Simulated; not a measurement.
# Tm2F6B2, r2SCAN +U: a self-consistent calculation at fixed positions

Program: an electronic-structure code (development build), plane waves with its own PAW datasets. The cell is a known structure type with other elements put in, at an estimated volume. It was generated, and needn't be a real material.

## Input

Lengths are in Å, energies in eV and positions fractional. Keys for the starting density, mixing and convergence are left out.

```yaml
crystal:
  lattice:
    - [2.58754, 4.481746, 0.0]
    - [-2.58754, 4.481746, 0.0]
    - [-2.58754, 1.493912, 5.689609]
  atoms:
    - { symbol: Tm, position: [0.0, 0.0, 0.0], spin: 2.0 }
    - { symbol: Tm, position: [0.5, 0.0, 0.5], spin: 2.0 }
    - { symbol: F, position: [0.9713, 0.7787, 0.75] }
    - { symbol: F, position: [0.25, 0.2213, 0.75] }
    - { symbol: F, position: [0.5287, 0.5, 0.75] }
    - { symbol: F, position: [0.0287, 0.2213, 0.25] }
    - { symbol: F, position: [0.75, 0.7787, 0.25] }
    - { symbol: F, position: [0.4713, 0.5, 0.25] }
    - { symbol: B, position: [0.25, 0.5, 0.75] }
    - { symbol: B, position: [0.75, 0.5, 0.25] }
kpoints:
  mp_grid: { grid: [4, 5, 3], shift: [0.5, 0.5, 0.0] }
magnetization:
  spin_polarized: true
scf:
  occupations: { method: fermi_dirac }
hamiltonian:
  pseudopotentials: { kind: paw }
  xc: r2scan
  hubbard:
    projectors: all-electron-ortho-atomic
    sites: [{ species: Tm, l: f, u: 6.9, j: 0.58 }]
    double_counting: amf
basis:
  ecutwfc: 500
```

## Result

- Free energy: -31023.1288 eV per cell, -3102.3129 eV per atom (its zero depends on the PAW datasets)
- Energy extrapolated to zero smearing: -31023.1012 eV per cell
- Valence electrons: 94
- k-points at the start of the run: 30
- Spin: collinear
- Total spin moment of the cell: about 5.1 μB

Electrons near each atom are the smooth valence density's integral over a sphere (radii in Å: Tm 1.40, F 0.96, B 1.15). The spheres may overlap, only waves up to 11 Å⁻¹ are summed, and the values aren't ionic charges. The spin moments are the program's own, from other spheres that don't overlap.

| Atom | Electrons | Spin moment, μB |
|---|---|---|
| Tm 1 | 20.98 | 1.04 |
| Tm 2 | 20.98 | 1.04 |
| F 3 | 6.86 | 0.09 |
| F 4 | 6.86 | 0.09 |
| F 5 | 6.86 | 0.09 |
| F 6 | 6.86 | 0.09 |
| F 7 | 6.86 | 0.09 |
| F 8 | 6.86 | 0.09 |
| B 9 | 4.60 | 0.21 |
| B 10 | 4.60 | 0.21 |

Long-wave Fourier components of the smooth valence density, as its integral over the cell times exp(-iG·r), in electrons:

| h k l | d, Å | Re | Im |
|---|---|---|---|
| 0 1 0 | 3.968 | 24.8 | 0.00 |
| 1 0 -1 | 3.968 | 24.8 | 0.00 |
| 1 1 1 | 3.968 | 24.8 | 0.00 |
| 0 1 2 | 3.090 | 41.6 | 0.00 |
| 1 0 1 | 3.090 | 41.6 | 0.00 |
| 1 1 -1 | 3.090 | 41.6 | 0.00 |
| 0 0 2 | 2.845 | -2.20 | 0.00 |
| 1 2 1 | 2.587 | 18.4 | 0.00 |
| 1 -1 -1 | 2.587 | 18.4 | 0.00 |
| 2 1 0 | 2.587 | 18.4 | 0.00 |
| 1 2 0 | 2.355 | -21.7 | 0.00 |
| 1 -1 0 | 2.355 | 21.7 | 0.00 |
| 1 2 2 | 2.355 | 21.7 | 0.00 |
| 1 -1 -2 | 2.355 | -21.7 | 0.00 |

A later search on this cell and these settings reached a state 23 meV per atom lower, so the state above isn't the ground state. An open f shell has many self-consistent states, and a run often ends in a higher one.
